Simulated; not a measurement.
# MnNbF6, PBE +U: a self-consistent calculation at fixed positions

Program: an electronic-structure code (development build), plane waves with its own PAW datasets. The cell matches entry 1507759 of the Crystallography Open Database, at 0.981 times its volume per atom. It carries a charge of -1 e.

## Input

Lengths are in Å, energies in eV and positions fractional. Keys for the starting density, mixing and convergence are left out.

```yaml
crystal:
  lattice:
    - [2.67498251, 1.54440624, 4.76844319]
    - [-2.67498251, 1.54440624, 4.76844319]
    - [0.0, -3.08880255, 4.76844319]
  atoms:
    - { symbol: Mn, position: [0.5, 0.5, 0.5] }
    - { symbol: Nb, position: [0.0, 0.0, 0.0] }
    - { symbol: F, position: [0.3427, 0.1392, 0.7608] }
    - { symbol: F, position: [0.7608, 0.3427, 0.1392] }
    - { symbol: F, position: [0.1392, 0.7608, 0.3427] }
    - { symbol: F, position: [0.6573, 0.8608, 0.2392] }
    - { symbol: F, position: [0.2392, 0.6573, 0.8608] }
    - { symbol: F, position: [0.8608, 0.2392, 0.6573] }
kpoints:
  mp_grid: { grid: [4, 4, 4], shift: [0.0, 0.0, 0.0] }
magnetization:
  spin_polarized: true
scf:
  occupations: { method: cold, width: 0.1074 }
hamiltonian:
  pseudopotentials: { kind: paw }
  xc: pbe
  hubbard:
    projectors: all-electron-ortho-atomic
    sites: [{ species: Mn, l: d, u_eff: 1.1 }]
total_charge: -1
basis:
  ecutwfc: 420
```

## Result

- Free energy: -13298.9827 eV per cell, -1662.3728 eV per atom (its zero depends on the PAW datasets)
- Energy extrapolated to zero smearing: -13298.9840 eV per cell
- Valence electrons: 71
- k-points at the start of the run: 14
- Spin: collinear
- Total spin moment of the cell: about -3.0 μB

Electrons near each atom are the smooth valence density's integral over a sphere (radii in Å: Mn 1.40, Nb 1.40, F 0.96). The spheres may overlap, only waves up to 11 Å⁻¹ are summed, and the values aren't ionic charges. The spin moments are the program's own, from other spheres that don't overlap.

| Atom | Electrons | Spin moment, μB |
|---|---|---|
| Mn 1 | 14.32 | -4.02 |
| Nb 2 | 12.35 | 0.81 |
| F 3 | 6.79 | -0.01 |
| F 4 | 6.79 | -0.01 |
| F 5 | 6.79 | -0.01 |
| F 6 | 6.79 | -0.01 |
| F 7 | 6.79 | -0.01 |
| F 8 | 6.79 | -0.01 |

Eigenvalues of the Hubbard occupation matrices (spin up; spin down):

- Mn 1 3d: 0.06 0.06 0.09 0.11 0.11; 0.99 0.99 1.00 1.00 1.00

Long-wave Fourier components of the smooth valence density, as the integral over the cell of the density times exp(-iG·r), in electrons:

| h k l | d, Å | Re | Im |
|---|---|---|---|
| 1 1 1 | 4.768 | -1.13 | 0.00 |
| 0 0 1 | 4.408 | -1.04 | 0.00 |
| 0 1 0 | 4.408 | -1.04 | 0.00 |
| 1 0 0 | 4.408 | -1.04 | 0.00 |
| 1 1 0 | 3.889 | 27.6 | 0.00 |
| 0 1 1 | 3.889 | 27.6 | 0.00 |
| 1 0 1 | 3.889 | 27.6 | 0.00 |
| 1 1 2 | 2.831 | 10.1 | 0.00 |
| 1 2 1 | 2.831 | 10.1 | 0.00 |
| 2 1 1 | 2.831 | 10.1 | 0.00 |
| 0 1 -1 | 2.675 | 2.21 | 0.00 |
| 1 0 -1 | 2.675 | 2.21 | 0.00 |
| 1 -1 0 | 2.675 | 2.21 | 0.00 |
| 1 2 2 | 2.434 | -4.69 | 0.00 |

This state isn't known to be the ground state.
